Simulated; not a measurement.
# Mo2Al2Si2, r2SCAN: a self-consistent calculation at fixed positions

Program: an electronic-structure code (development build), plane waves with its own PAW datasets. The cell is a known structure type with other elements put in, then strained and with its atoms displaced. It was generated, and needn't be a real material.

## Input

Lengths are in Å, energies in eV and positions fractional. Keys for the starting density, mixing and convergence are left out.

```yaml
crystal:
  lattice:
    - [3.283667, 0.010645, 0.032352]
    - [1.618669, -7.26799, -0.024691]
    - [-0.03129, -0.018163, -3.311733]
  atoms:
    - { symbol: Mo, position: [0.407532, 0.181935, 0.743221] }
    - { symbol: Mo, position: [0.612268, 0.820096, 0.248786] }
    - { symbol: Al, position: [0.197824, 0.598492, 0.739916] }
    - { symbol: Al, position: [0.810603, 0.393191, 0.23787] }
    - { symbol: Si, position: [0.960779, 0.066867, 0.238837] }
    - { symbol: Si, position: [0.040819, 0.92905, 0.766742] }
kpoints:
  mp_grid: { grid: [6, 3, 5], shift: [0.0, 0.0, 0.5] }
magnetization:
  spin_polarized: false
scf:
  occupations: { method: fermi_dirac }
  lower_state_search: "off"
hamiltonian:
  pseudopotentials: { kind: paw }
  xc: r2scan
basis:
  ecutwfc: 500
```

## Result

- Free energy: -12291.3564 eV per cell, -2048.5594 eV per atom (its zero depends on the PAW datasets)
- Energy extrapolated to zero smearing: -12291.3114 eV per cell
- Valence electrons: 42
- k-points at the start of the run: 46
- Spin: not polarised

Electrons near each atom are the smooth valence density's integral over a sphere (radii in Å: Mo 1.40, Al 1.40, Si 1.40). The spheres may overlap, only waves up to 11 Å⁻¹ are summed, and the values aren't ionic charges.

| Atom | Electrons |
|---|---|
| Mo 1 | 13.19 |
| Mo 2 | 13.23 |
| Al 3 | 2.31 |
| Al 4 | 2.35 |
| Si 5 | 5.29 |
| Si 6 | 5.27 |

Long-wave Fourier components of the smooth valence density, as its integral over the cell times exp(-iG·r), in electrons:

| h k l | d, Å | Re | Im |
|---|---|---|---|
| 0 1 0 | 7.273 | 12.8 | -0.09 |
| 0 2 0 | 3.636 | -9.11 | 0.26 |
| 0 0 1 | 3.311 | 0.00 | -0.02 |
| 1 0 0 | 3.207 | -10.2 | 0.83 |
| 1 1 0 | 3.198 | -11.6 | 1.05 |
| 0 1 1 | 3.026 | 12.7 | 0.20 |
| 0 1 -1 | 3.001 | -12.5 | 0.47 |
| 1 -1 0 | 2.727 | 3.81 | -0.15 |
| 1 2 0 | 2.711 | 1.77 | -0.05 |
| 0 2 1 | 2.462 | 8.95 | 0.14 |
| 0 2 -1 | 2.435 | -8.37 | 0.39 |
| 0 3 0 | 2.424 | -11.0 | 0.25 |
| 1 0 -1 | 2.328 | -6.68 | 0.58 |
| 1 1 -1 | 2.319 | 5.65 | -0.50 |

This state isn't known to be the ground state.
